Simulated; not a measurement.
# Tm3Mg3Au3, PBE: a self-consistent calculation at fixed positions

Program: an electronic-structure code (development build), plane waves with its own PAW datasets. The cell is a known structure type with other elements put in, then strained and with its atoms displaced. It was generated, and needn't be a real material.

## Input

Lengths are in Å, energies in eV and positions fractional. Keys for the starting density, mixing and convergence are left out.

```yaml
crystal:
  lattice:
    - [7.423303, -0.023889, 0.003002]
    - [-3.73234, 6.50605, 0.007508]
    - [0.001638, 0.005676, 4.047182]
  atoms:
    - { symbol: Tm, position: [0.57719, 0.992789, 0.996001] }
    - { symbol: Tm, position: [0.428188, 0.397849, 0.025363] }
    - { symbol: Tm, position: [0.972948, 0.571443, 0.023747] }
    - { symbol: Mg, position: [0.233095, 0.997001, 0.460827] }
    - { symbol: Mg, position: [0.791443, 0.763702, 0.473213] }
    - { symbol: Mg, position: [0.993587, 0.247105, 0.532465] }
    - { symbol: Au, position: [0.342763, 0.686921, 0.517291] }
    - { symbol: Au, position: [0.687194, 0.34741, 0.461013] }
    - { symbol: Au, position: [0.003624, 0.010592, 0.992141] }
kpoints:
  mp_grid: { grid: [3, 3, 5], shift: [0.0, 0.0, 0.0] }
magnetization:
  spin_polarized: false
scf:
  occupations: { method: fermi_dirac }
  lower_state_search: "off"
hamiltonian:
  pseudopotentials: { kind: paw }
  xc: pbe
basis:
  ecutwfc: 420
```

## Result

- Free energy: -83958.6591 eV per cell, -9328.7399 eV per atom (its zero depends on the PAW datasets)
- Energy extrapolated to zero smearing: -83958.0883 eV per cell
- Valence electrons: 156
- k-points at the start of the run: 23
- Spin: not polarised

Electrons near each atom are the smooth valence density's integral over a sphere (radii in Å: Tm 1.40, Mg 1.40, Au 1.40). The spheres may overlap, only waves up to 11 Å⁻¹ are summed, and the values aren't ionic charges.

| Atom | Electrons |
|---|---|
| Tm 1 | 20.88 |
| Tm 2 | 20.88 |
| Tm 3 | 20.98 |
| Mg 4 | 9.14 |
| Mg 5 | 9.15 |
| Mg 6 | 9.12 |
| Au 7 | 17.90 |
| Au 8 | 18.07 |
| Au 9 | 18.06 |

Long-wave Fourier components of the smooth valence density, as its integral over the cell times exp(-iG·r), in electrons:

| h k l | d, Å | Re | Im |
|---|---|---|---|
| 0 1 0 | 6.494 | -3.96 | -1.69 |
| 1 -1 0 | 6.463 | -6.52 | -6.55 |
| 1 0 0 | 6.427 | -3.12 | 5.38 |
| 0 0 1 | 4.047 | 16.7 | -8.08 |
| 1 -2 0 | 3.750 | 15.0 | 27.4 |
| 1 1 0 | 3.729 | 10.1 | 8.31 |
| 2 -1 0 | 3.712 | 16.1 | -20.5 |
| 0 1 1 | 3.439 | 4.07 | 0.20 |
| 1 -1 -1 | 3.431 | 17.1 | -1.80 |
| 0 1 -1 | 3.430 | 7.24 | -9.50 |
| 1 -1 1 | 3.429 | -2.27 | -3.47 |
| 1 0 1 | 3.428 | 3.99 | 3.74 |
| 1 0 -1 | 3.421 | -1.09 | 0.43 |
| 0 2 0 | 3.247 | 23.5 | 6.87 |

This state isn't known to be the ground state.
